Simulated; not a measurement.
# Lu2Si2SnF5Be2Rb, LDA: a self-consistent calculation at fixed positions

Program: an electronic-structure code (development build), plane waves with its own PAW datasets. The cell is a stack of two films. It was generated, and needn't be a real material.

## Input

Lengths are in Å, energies in eV and positions fractional. Keys for the starting density, mixing and convergence are left out.

```yaml
crystal:
  lattice:
    - [4.401103, -0.031081, 0.058953]
    - [2.144105, 4.538108, 0.00902]
    - [0.156785, -0.050364, 12.022429]
  atoms:
    - { symbol: Lu, position: [0.242786, 0.350716, 0.380221] }
    - { symbol: Lu, position: [0.543617, 0.731737, 0.185923] }
    - { symbol: Si, position: [0.839959, 0.152817, 0.202361] }
    - { symbol: Si, position: [0.94951, 0.91469, 0.390841] }
    - { symbol: Sn, position: [0.216282, 0.364348, 0.068857] }
    - { symbol: F, position: [0.301064, 0.084435, 0.896403] }
    - { symbol: F, position: [0.538627, 0.647368, 0.553546] }
    - { symbol: Be, position: [0.675395, 0.378121, 0.598277] }
    - { symbol: F, position: [0.638529, 0.41443, 0.717431] }
    - { symbol: F, position: [0.976301, 0.131098, 0.574295] }
    - { symbol: Be, position: [0.31674, 0.021735, 0.53936] }
    - { symbol: F, position: [0.39235, 0.250373, 0.580394] }
    - { symbol: Rb, position: [0.970957, 0.771422, 0.799081] }
kpoints:
  mp_grid: { grid: [5, 4, 2], shift: [0.5, 0.0, 0.5] }
magnetization:
  spin_polarized: false
scf:
  occupations: { method: fermi_dirac, width: 0.0771 }
  lower_state_search: "off"
hamiltonian:
  pseudopotentials: { kind: paw }
  xc: lda
basis:
  ecutwfc: 420
```

## Result

- Free energy: -43404.9870 eV per cell, -3338.8452 eV per atom (its zero depends on the PAW datasets)
- Energy extrapolated to zero smearing: -43404.9298 eV per cell
- Valence electrons: 120
- k-points at the start of the run: 20
- Spin: not polarised

Electrons near each atom are the smooth valence density's integral over a sphere (radii in Å: Lu 1.40, Si 1.40, Sn 1.40, F 0.96, Be 1.31, Rb 1.40). The spheres may overlap, only waves up to 11 Å⁻¹ are summed, and the values aren't ionic charges.

| Atom | Electrons |
|---|---|
| Lu 1 | 23.00 |
| Lu 2 | 22.93 |
| Si 3 | 3.34 |
| Si 4 | 3.35 |
| Sn 5 | 12.19 |
| F 6 | 6.60 |
| F 7 | 6.84 |
| Be 8 | 8.39 |
| F 9 | 6.78 |
| F 10 | 6.93 |
| Be 11 | 5.82 |
| F 12 | 6.85 |
| Rb 13 | 7.43 |

Long-wave Fourier components of the smooth valence density, as its integral over the cell times exp(-iG·r), in electrons:

| h k l | d, Å | Re | Im |
|---|---|---|---|
| 0 0 1 | 12.019 | -13.0 | -21.2 |
| 0 0 2 | 6.010 | -4.21 | -10.4 |
| 0 1 0 | 4.553 | -16.6 | -12.1 |
| 0 1 -1 | 4.270 | -0.92 | 6.60 |
| 0 1 1 | 4.246 | 12.1 | 26.6 |
| 0 0 3 | 4.006 | -12.2 | -2.65 |
| 1 0 0 | 3.991 | -18.8 | -23.4 |
| 1 1 0 | 3.932 | -20.2 | -8.31 |
| 1 0 1 | 3.820 | -13.2 | 15.4 |
| 1 1 1 | 3.759 | -12.0 | 11.0 |
| 1 0 -1 | 3.757 | 10.5 | -8.12 |
| 1 1 -1 | 3.715 | 0.66 | -26.6 |
| 0 1 -2 | 3.644 | -12.4 | -24.5 |
| 0 1 2 | 3.615 | 16.5 | -18.8 |

This state isn't known to be the ground state.
